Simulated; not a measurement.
# Si2Pt2Th, a composed functional: a self-consistent calculation at fixed positions

Program: an electronic-structure code (development build), plane waves with its own PAW datasets. The cell matches entry 1538199 of the Crystallography Open Database, at 1.014 times its volume per atom.

## Input

Lengths are in Å, energies in eV and positions fractional. Keys for the starting density, mixing and convergence are left out.

```yaml
crystal:
  lattice:
    - [0.0, 4.27545, 0.0]
    - [4.27545, 0.0, 0.0]
    - [2.137725, 2.137725, -4.915597]
  atoms:
    - { symbol: Si, position: [0.375, 0.375, 0.25] }
    - { symbol: Si, position: [0.625, 0.625, 0.75] }
    - { symbol: Pt, position: [0.75, 0.25, 0.5] }
    - { symbol: Pt, position: [0.25, 0.75, 0.5] }
    - { symbol: Th, position: [0.0, 0.0, 0.0] }
kpoints:
  mp_grid: { grid: [5, 5, 4], shift: [0.0, 0.0, 0.5] }
magnetization:
  spin_polarized: false
scf:
  occupations: { method: fermi_dirac }
  lower_state_search: "off"
hamiltonian:
  pseudopotentials: { kind: paw }
  xc: { exchange: { b88: 0.4, rpw86: 0.6 }, correlation: lyp }
basis:
  ecutwfc: 420
```

## Result

- Free energy: -39730.2549 eV per cell, -7946.0510 eV per atom (its zero depends on the PAW datasets)
- Energy extrapolated to zero smearing: -39730.2080 eV per cell
- Valence electrons: 56
- k-points at the start of the run: 30
- Spin: not polarised

Electrons near each atom are the smooth valence density's integral over a sphere (radii in Å: Si 1.40, Pt 1.40, Th 1.40). The spheres may overlap, only waves up to 11 Å⁻¹ are summed, and the values aren't ionic charges.

| Atom | Electrons |
|---|---|
| Si 1 | 3.83 |
| Si 2 | 3.83 |
| Pt 3 | 17.28 |
| Pt 4 | 17.28 |
| Th 5 | 8.53 |

Long-wave Fourier components of the smooth valence density, as its integral over the cell times exp(-iG·r), in electrons:

| h k l | d, Å | Re | Im |
|---|---|---|---|
| 0 0 1 | 4.916 | -21.9 | 0.00 |
| 0 1 0 | 3.921 | 3.15 | 0.00 |
| 0 1 1 | 3.921 | 3.15 | 0.00 |
| 1 0 0 | 3.921 | 3.15 | 0.00 |
| 1 0 1 | 3.921 | 3.15 | 0.00 |
| 1 1 1 | 3.023 | -15.9 | 0.00 |
| 1 -1 0 | 3.023 | -15.9 | 0.00 |
| 0 1 2 | 2.601 | 3.62 | 0.00 |
| 0 1 -1 | 2.601 | 3.63 | 0.00 |
| 1 0 2 | 2.601 | 3.62 | 0.00 |
| 1 0 -1 | 2.601 | 3.63 | 0.00 |
| 1 1 0 | 2.575 | 21.2 | 0.00 |
| 1 1 2 | 2.575 | 21.2 | 0.00 |
| 1 -1 1 | 2.575 | 21.2 | 0.00 |

This state isn't known to be the ground state.
